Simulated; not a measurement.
# Mn2Sn2O6Rh4Y2, r2SCAN: a self-consistent calculation at fixed positions

Program: an electronic-structure code (development build), plane waves with its own PAW datasets. The cell is a stack of two films. It was generated, and needn't be a real material.

## Input

Lengths are in Å, energies in eV and positions fractional. Keys for the starting density, mixing and convergence are left out.

```yaml
crystal:
  lattice:
    - [5.358978, 0.001979, 0.026087]
    - [2.50218, 4.549049, 0.022929]
    - [0.045639, 0.02227, 9.392846]
  atoms:
    - { symbol: Mn, position: [0.489277, 0.627281, 0.368368] }
    - { symbol: Mn, position: [0.543031, 0.595082, 0.019563] }
    - { symbol: Sn, position: [0.933702, 0.870011, 0.275131] }
    - { symbol: Sn, position: [0.127644, 0.324962, 0.130231] }
    - { symbol: O, position: [0.111927, 0.925857, 0.460765] }
    - { symbol: O, position: [0.217433, 0.463738, 0.298623] }
    - { symbol: O, position: [0.280259, 0.882177, 0.163059] }
    - { symbol: O, position: [0.661629, 0.932271, 0.411234] }
    - { symbol: O, position: [0.826768, 0.751074, 0.075993] }
    - { symbol: O, position: [0.776767, 0.310542, 0.222792] }
    - { symbol: Rh, position: [0.904889, 0.259999, 0.89768] }
    - { symbol: Rh, position: [0.409031, 0.266218, 0.881281] }
    - { symbol: Rh, position: [0.733806, 0.134548, 0.676862] }
    - { symbol: Rh, position: [0.909092, 0.781836, 0.890466] }
    - { symbol: "Y", position: [0.067275, 0.454464, 0.628385] }
    - { symbol: "Y", position: [0.412989, 0.801215, 0.740526] }
kpoints:
  mp_grid: { grid: [4, 4, 2], shift: [0.0, 0.0, 0.0] }
magnetization:
  spin_polarized: false
scf:
  occupations: { method: cold, width: 0.0212 }
  lower_state_search: "off"
hamiltonian:
  pseudopotentials: { kind: paw }
  xc: r2scan
basis:
  ecutwfc: 500
```

## Result

- Free energy: -56670.0450 eV per cell, -3541.8778 eV per atom (its zero depends on the PAW datasets)
- Energy extrapolated to zero smearing: -56670.0453 eV per cell
- Valence electrons: 184
- k-points at the start of the run: 20
- Spin: not polarised

Electrons near each atom are the smooth valence density's integral over a sphere (radii in Å: Mn 1.40, Sn 1.40, O 0.95, Rh 1.40, Y 1.40). The spheres may overlap, only waves up to 11 Å⁻¹ are summed, and the values aren't ionic charges.

| Atom | Electrons |
|---|---|
| Mn 1 | 14.28 |
| Mn 2 | 14.85 |
| Sn 3 | 13.14 |
| Sn 4 | 12.89 |
| O 5 | 5.62 |
| O 6 | 5.86 |
| O 7 | 5.75 |
| O 8 | 5.70 |
| O 9 | 5.88 |
| O 10 | 5.72 |
| Rh 11 | 16.75 |
| Rh 12 | 16.59 |
| Rh 13 | 16.38 |
| Rh 14 | 16.87 |
| Y 15 | 8.84 |
| Y 16 | 9.00 |

Long-wave Fourier components of the smooth valence density, as its integral over the cell times exp(-iG·r), in electrons:

| h k l | d, Å | Re | Im |
|---|---|---|---|
| 0 0 1 | 9.392 | 30.8 | 4.40 |
| 0 0 2 | 4.696 | -10.3 | 23.2 |
| 1 0 0 | 4.694 | 7.57 | 14.2 |
| 0 1 0 | 4.548 | -5.41 | 2.29 |
| 1 1 0 | 4.539 | 11.3 | 7.71 |
| 1 0 1 | 4.210 | -6.76 | 1.84 |
| 1 0 -1 | 4.189 | 17.8 | 6.09 |
| 1 1 1 | 4.104 | -20.7 | -9.83 |
| 0 1 1 | 4.101 | 8.33 | -0.44 |
| 0 1 -1 | 4.086 | -33.9 | -18.4 |
| 1 1 -1 | 4.069 | 1.18 | -2.32 |
| 1 0 2 | 3.330 | -10.2 | -6.43 |
| 1 0 -2 | 3.310 | -1.83 | 9.50 |
| 1 1 2 | 3.281 | -15.6 | -4.21 |

This state isn't known to be the ground state.
